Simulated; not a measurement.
# Pb5Br6Pt2, a composed functional: a self-consistent calculation at fixed positions

Program: an electronic-structure code (development build), plane waves with its own PAW datasets. The cell is a known structure type with other elements put in, at an estimated volume. It was generated, and needn't be a real material.

## Input

Lengths are in Å, energies in eV and positions fractional. Keys for the starting density, mixing and convergence are left out.

```yaml
crystal:
  lattice:
    - [0.0, 4.165748, 0.0]
    - [6.730729, -2.082874, 0.0]
    - [1.910883, 0.0, -13.52808]
  atoms:
    - { symbol: Pb, position: [0.0, 0.0, 0.0] }
    - { symbol: Br, position: [0.3637, 0.7274, 0.936] }
    - { symbol: Br, position: [0.6363, 0.2726, 0.064] }
    - { symbol: Br, position: [0.1185, 0.237, 0.7957] }
    - { symbol: Br, position: [0.8815, 0.763, 0.2043] }
    - { symbol: Pb, position: [0.1266, 0.2532, 0.5367] }
    - { symbol: Pb, position: [0.8734, 0.7468, 0.4633] }
    - { symbol: Pb, position: [0.2164, 0.4328, 0.2394] }
    - { symbol: Pb, position: [0.7836, 0.5672, 0.7606] }
    - { symbol: Pt, position: [0.2803, 0.5606, 0.4057] }
    - { symbol: Pt, position: [0.7197, 0.4394, 0.5943] }
    - { symbol: Br, position: [0.4266, 0.8532, 0.6435] }
    - { symbol: Br, position: [0.5734, 0.1468, 0.3565] }
kpoints:
  mp_grid: { grid: [5, 3, 2], shift: [0.5, 0.0, 0.0] }
magnetization:
  spin_polarized: false
scf:
  occupations: { method: fermi_dirac }
  lower_state_search: "off"
hamiltonian:
  pseudopotentials: { kind: paw }
  xc: { exchange: rpw86, correlation: pbe }
basis:
  ecutwfc: 420
```

## Result

- Free energy: -102066.7870 eV per cell, -7851.2913 eV per atom (its zero depends on the PAW datasets)
- Energy extrapolated to zero smearing: -102066.7740 eV per cell
- Valence electrons: 148
- k-points at the start of the run: 16
- Spin: not polarised

Electrons near each atom are the smooth valence density's integral over a sphere (radii in Å: Pb 1.40, Br 1.40, Pt 1.40). The spheres may overlap, only waves up to 11 Å⁻¹ are summed, and the values aren't ionic charges.

| Atom | Electrons |
|---|---|
| Pb 1 | 11.83 |
| Br 2 | 6.05 |
| Br 3 | 6.05 |
| Br 4 | 6.04 |
| Br 5 | 6.04 |
| Pb 6 | 12.18 |
| Pb 7 | 12.18 |
| Pb 8 | 11.95 |
| Pb 9 | 11.95 |
| Pt 10 | 17.25 |
| Pt 11 | 17.25 |
| Br 12 | 6.04 |
| Br 13 | 6.04 |

Long-wave Fourier components of the smooth valence density, as its integral over the cell times exp(-iG·r), in electrons:

| h k l | d, Å | Re | Im |
|---|---|---|---|
| 0 0 1 | 13.528 | -32.2 | 0.00 |
| 0 0 2 | 6.764 | 17.5 | 0.00 |
| 0 1 0 | 6.665 | -33.9 | 0.00 |
| 0 1 1 | 6.340 | 31.4 | 0.00 |
| 0 1 -1 | 5.672 | 27.1 | 0.00 |
| 0 1 2 | 5.119 | 1.17 | 0.00 |
| 0 0 3 | 4.509 | 1.06 | 0.00 |
| 0 1 -2 | 4.447 | 29.1 | 0.00 |
| 0 1 3 | 4.004 | 24.7 | 0.00 |
| 1 0 0 | 3.976 | 14.4 | 0.00 |
| 1 -1 0 | 3.976 | 14.4 | 0.00 |
| 1 0 1 | 3.858 | -16.5 | 0.00 |
| 1 -1 -1 | 3.858 | -16.5 | 0.00 |
| 1 0 -1 | 3.772 | 20.8 | 0.00 |

This state isn't known to be the ground state.
